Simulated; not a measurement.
# Au4I4, r2SCAN: a self-consistent calculation at fixed positions

Program: an electronic-structure code (development build), plane waves with its own PAW datasets. The cell matches entry 9008986 of the Crystallography Open Database, at 0.999 times its volume per atom.

## Input

Lengths are in Å, energies in eV and positions fractional. Keys for the starting density, mixing and convergence are left out.

```yaml
crystal:
  lattice:
    - [4.348439, 0.0, 0.0]
    - [0.0, 4.348439, 0.0]
    - [0.0, 0.0, 13.725072]
  atoms:
    - { symbol: Au, position: [0.0, 0.0, 0.0] }
    - { symbol: Au, position: [0.5, 0.0, 0.5] }
    - { symbol: Au, position: [0.5, 0.5, 0.0] }
    - { symbol: Au, position: [0.0, 0.5, 0.5] }
    - { symbol: I, position: [0.25, 0.25, 0.153] }
    - { symbol: I, position: [0.25, 0.25, 0.653] }
    - { symbol: I, position: [0.75, 0.75, 0.347] }
    - { symbol: I, position: [0.75, 0.75, 0.847] }
kpoints:
  mp_grid: { grid: [4, 4, 2], shift: [0.5, 0.5, 0.0] }
magnetization:
  spin_polarized: false
scf:
  occupations: { method: fermi_dirac }
  lower_state_search: "off"
hamiltonian:
  pseudopotentials: { kind: paw }
  xc: r2scan
basis:
  ecutwfc: 500
```

## Result

- Free energy: -82766.7765 eV per cell, -10345.8471 eV per atom (its zero depends on the PAW datasets)
- Energy extrapolated to zero smearing: -82766.7765 eV per cell
- Valence electrons: 144
- k-points at the start of the run: 6
- Spin: not polarised

Electrons near each atom are the smooth valence density's integral over a sphere (radii in Å: Au 1.40, I 1.40). The spheres may overlap, only waves up to 11 Å⁻¹ are summed, and the values aren't ionic charges.

| Atom | Electrons |
|---|---|
| Au 1 | 17.85 |
| Au 2 | 17.85 |
| Au 3 | 17.85 |
| Au 4 | 17.85 |
| I 5 | 15.14 |
| I 6 | 15.14 |
| I 7 | 15.14 |
| I 8 | 15.14 |

Long-wave Fourier components of the smooth valence density, as its integral over the cell times exp(-iG·r), in electrons:

| h k l | d, Å | Re | Im |
|---|---|---|---|
| 0 0 2 | 6.862 | 47.9 | 0.00 |
| 0 1 2 | 3.673 | -44.0 | 0.00 |
| 0 1 -2 | 3.673 | 44.0 | 0.00 |
| 1 0 2 | 3.673 | -44.0 | 0.00 |
| 1 0 -2 | 3.673 | 44.0 | 0.00 |
| 0 0 4 | 3.431 | 17.7 | 0.00 |
| 1 1 0 | 3.075 | -40.9 | 0.00 |
| 1 -1 0 | 3.075 | 40.9 | 0.00 |
| 1 1 1 | 3.000 | 46.8 | 0.00 |
| 1 1 -1 | 3.000 | 46.8 | 0.00 |
| 1 -1 1 | 3.000 | 46.8 | 0.00 |
| 1 -1 -1 | 3.000 | 46.8 | 0.00 |
| 1 1 2 | 2.806 | 13.1 | 0.00 |
| 1 1 -2 | 2.806 | 13.1 | 0.00 |

This state isn't known to be the ground state.
